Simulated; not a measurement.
# Mn3O5, PBE: a self-consistent calculation at fixed positions

Program: an electronic-structure code (development build), plane waves with its own PAW datasets. The cell is a crystal's, with a point defect. It was generated, and needn't be a real material.

## Input

Lengths are in Å, energies in eV and positions fractional. Keys for the starting density, mixing and convergence are left out.

```yaml
crystal:
  lattice:
    - [0.005082, 2.757785, 0.01449]
    - [6.54387, -1.366751, -0.051116]
    - [0.065758, -0.022471, -4.291568]
  atoms:
    - { symbol: Mn, position: [0.992016, 0.000863, 0.005727] }
    - { symbol: Mn, position: [0.651413, 0.324183, 0.489715] }
    - { symbol: Mn, position: [0.32553, 0.677971, 0.502125] }
    - { symbol: O, position: [0.542901, 0.104136, 0.760674] }
    - { symbol: O, position: [0.88485, 0.785471, 0.745229] }
    - { symbol: O, position: [0.112847, 0.219428, 0.26545] }
    - { symbol: O, position: [0.775993, 0.567173, 0.270712] }
    - { symbol: O, position: [0.231401, 0.437053, 0.732098] }
kpoints:
  mp_grid: { grid: [7, 3, 4], shift: [0.5, 0.5, 0.0] }
magnetization:
  spin_polarized: false
scf:
  occupations: { method: fermi_dirac }
  lower_state_search: "off"
hamiltonian:
  pseudopotentials: { kind: paw }
  xc: pbe
basis:
  ecutwfc: 420
```

## Result

- Free energy: -14530.1752 eV per cell, -1816.2719 eV per atom (its zero depends on the PAW datasets)
- Energy extrapolated to zero smearing: -14529.9818 eV per cell
- Valence electrons: 75
- k-points at the start of the run: 43
- Spin: not polarised

Electrons near each atom are the smooth valence density's integral over a sphere (radii in Å: Mn 1.40, O 0.95). The spheres may overlap, only waves up to 11 Å⁻¹ are summed, and the values aren't ionic charges.

| Atom | Electrons |
|---|---|
| Mn 1 | 15.76 |
| Mn 2 | 16.71 |
| Mn 3 | 16.08 |
| O 4 | 5.74 |
| O 5 | 5.74 |
| O 6 | 5.79 |
| O 7 | 5.75 |
| O 8 | 5.71 |

Long-wave Fourier components of the smooth valence density, as its integral over the cell times exp(-iG·r), in electrons:

| h k l | d, Å | Re | Im |
|---|---|---|---|
| 0 1 0 | 6.545 | -2.04 | -3.33 |
| 0 0 1 | 4.291 | -13.6 | 4.18 |
| 0 1 1 | 3.625 | 19.1 | 3.75 |
| 0 1 -1 | 3.553 | 25.9 | -3.88 |
| 0 2 0 | 3.272 | -3.18 | -4.39 |
| 1 0 0 | 2.700 | 3.02 | 0.84 |
| 1 -1 0 | 2.696 | 4.28 | -1.67 |
| 0 2 1 | 2.630 | 16.1 | 0.92 |
| 0 2 -1 | 2.575 | 25.0 | -1.54 |
| 1 1 0 | 2.335 | 16.3 | 4.57 |
| 1 -2 0 | 2.327 | 16.3 | -1.22 |
| 1 -1 -1 | 2.298 | 18.5 | 4.22 |
| 1 0 -1 | 2.292 | 14.6 | 4.86 |
| 1 0 1 | 2.280 | 18.4 | -2.35 |

This state isn't known to be the ground state.
